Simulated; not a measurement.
# C5AsMo4Ho4, a composed functional: a self-consistent calculation at fixed positions

Program: an electronic-structure code (development build), plane waves with its own PAW datasets. The cell is a crystal's, with a point defect. It was generated, and needn't be a real material.

## Input

Lengths are in Å, energies in eV and positions fractional. Keys for the starting density, mixing and convergence are left out.

```yaml
crystal:
  lattice:
    - [0.140079, 6.825985, -0.204755]
    - [6.228995, -1.583981, -0.200932]
    - [2.476482, 0.206265, -5.566359]
  atoms:
    - { symbol: C, position: [0.361621, 0.504064, 0.719116] }
    - { symbol: C, position: [0.880594, 0.491013, 0.739719] }
    - { symbol: C, position: [0.116041, 0.503004, 0.289214] }
    - { symbol: As, position: [0.617784, 0.483741, 0.271756] }
    - { symbol: C, position: [0.010863, 0.000949, 0.002025] }
    - { symbol: C, position: [0.498215, 0.997746, 0.980722] }
    - { symbol: Mo, position: [0.069712, 0.298793, 0.668145] }
    - { symbol: Mo, position: [0.577783, 0.294073, 0.675962] }
    - { symbol: Mo, position: [0.41017, 0.691042, 0.32393] }
    - { symbol: Mo, position: [0.923707, 0.689199, 0.311988] }
    - { symbol: Ho, position: [0.193, 0.774621, 0.842574] }
    - { symbol: Ho, position: [0.685441, 0.77185, 0.815947] }
    - { symbol: Ho, position: [0.31003, 0.219278, 0.171413] }
    - { symbol: Ho, position: [0.806325, 0.205399, 0.176911] }
kpoints:
  mp_grid: { grid: [3, 3, 4], shift: [0.5, 0.0, 0.5] }
magnetization:
  spin_polarized: false
scf:
  occupations: { method: fermi_dirac }
  lower_state_search: standard
hamiltonian:
  pseudopotentials: { kind: paw }
  xc: { exchange: r2scan, correlation: pbe }
basis:
  ecutwfc: 500
```

## Result

- Free energy: -71296.8722 eV per cell, -5092.6337 eV per atom (its zero depends on the PAW datasets)
- Energy extrapolated to zero smearing: -71296.1445 eV per cell
- Valence electrons: 175
- k-points at the start of the run: 18
- Spin: not polarised

Electrons near each atom are the smooth valence density's integral over a sphere (radii in Å: C 1.06, As 1.40, Mo 1.40, Ho 1.40). The spheres may overlap, only waves up to 11 Å⁻¹ are summed, and the values aren't ionic charges.

| Atom | Electrons |
|---|---|
| C 1 | 3.72 |
| C 2 | 3.71 |
| C 3 | 3.94 |
| As 4 | 15.39 |
| C 5 | 3.83 |
| C 6 | 3.84 |
| Mo 7 | 12.83 |
| Mo 8 | 12.99 |
| Mo 9 | 12.95 |
| Mo 10 | 13.05 |
| Ho 11 | 18.90 |
| Ho 12 | 18.94 |
| Ho 13 | 18.92 |
| Ho 14 | 18.95 |

Long-wave Fourier components of the smooth valence density, as its integral over the cell times exp(-iG·r), in electrons:

| h k l | d, Å | Re | Im |
|---|---|---|---|
| 1 0 0 | 6.542 | -7.55 | 5.72 |
| 0 1 0 | 5.620 | -18.2 | -1.33 |
| 0 0 1 | 5.455 | 16.8 | -10.2 |
| 0 1 1 | 5.239 | -1.10 | 11.2 |
| 1 -1 0 | 5.012 | 3.91 | -5.76 |
| 1 0 1 | 4.628 | 5.84 | 2.26 |
| 1 -1 -1 | 4.269 | 6.45 | 4.09 |
| 1 1 1 | 3.930 | -1.15 | -7.77 |
| 1 0 -1 | 3.856 | -3.49 | -7.36 |
| 1 1 0 | 3.773 | 8.15 | -3.93 |
| 1 -1 1 | 3.298 | -8.28 | -6.85 |
| 2 0 0 | 3.271 | -17.1 | -7.94 |
| 0 1 -1 | 3.260 | 39.7 | -5.29 |
| 2 -1 0 | 3.250 | -20.5 | 9.40 |

This state isn't known to be the ground state.
